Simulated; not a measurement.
# Ag4Co2, LDA: a self-consistent calculation at fixed positions

Program: an electronic-structure code (development build), plane waves with its own PAW datasets. The cell is a known structure type with other elements put in, at an estimated volume. It was generated, and needn't be a real material.

## Input

Lengths are in Å, energies in eV and positions fractional. Keys for the starting density, mixing and convergence are left out.

```yaml
crystal:
  lattice:
    - [4.765857, 0.0, 0.0]
    - [0.0, 4.765857, 0.0]
    - [0.0, 0.0, 4.765857]
  atoms:
    - { symbol: Ag, position: [0.0, 0.0, 0.0] }
    - { symbol: Ag, position: [0.0, 0.5, 0.5] }
    - { symbol: Ag, position: [0.5, 0.5, 0.0] }
    - { symbol: Ag, position: [0.5, 0.0, 0.5] }
    - { symbol: Co, position: [0.25, 0.25, 0.25] }
    - { symbol: Co, position: [0.75, 0.75, 0.75] }
kpoints:
  mp_grid: { grid: [4, 4, 4], shift: [0.5, 0.5, 0.5] }
magnetization:
  spin_polarized: false
scf:
  occupations: { method: fermi_dirac }
  lower_state_search: "off"
hamiltonian:
  pseudopotentials: { kind: paw }
  xc: lda
basis:
  ecutwfc: 420
```

## Result

- Free energy: -39943.3201 eV per cell, -6657.2200 eV per atom (its zero depends on the PAW datasets)
- Energy extrapolated to zero smearing: -39943.1589 eV per cell
- Valence electrons: 110
- k-points at the start of the run: 4
- Spin: not polarised

Electrons near each atom are the smooth valence density's integral over a sphere (radii in Å: Ag 1.40, Co 1.39). The spheres may overlap, only waves up to 11 Å⁻¹ are summed, and the values aren't ionic charges.

| Atom | Electrons |
|---|---|
| Ag 1 | 18.55 |
| Ag 2 | 18.55 |
| Ag 3 | 18.55 |
| Ag 4 | 18.55 |
| Co 5 | 18.37 |
| Co 6 | 18.37 |

Long-wave Fourier components of the smooth valence density, as its integral over the cell times exp(-iG·r), in electrons:

| h k l | d, Å | Re | Im |
|---|---|---|---|
| 0 1 1 | 3.370 | -26.6 | 0.00 |
| 0 1 -1 | 3.370 | 26.6 | 0.00 |
| 1 0 1 | 3.370 | -26.6 | 0.00 |
| 1 0 -1 | 3.370 | 26.6 | 0.00 |
| 1 1 0 | 3.370 | -26.6 | 0.00 |
| 1 -1 0 | 3.370 | 26.6 | 0.00 |
| 1 1 1 | 2.752 | 47.0 | 0.00 |
| 1 1 -1 | 2.752 | 47.0 | 0.00 |
| 1 -1 1 | 2.752 | 47.0 | 0.00 |
| 1 -1 -1 | 2.752 | 47.0 | 0.00 |
| 0 0 2 | 2.383 | 19.0 | 0.00 |
| 0 2 0 | 2.383 | 19.0 | 0.00 |
| 2 0 0 | 2.383 | 19.0 | 0.00 |
| 1 1 2 | 1.946 | 18.8 | 0.00 |

This state isn't known to be the ground state.
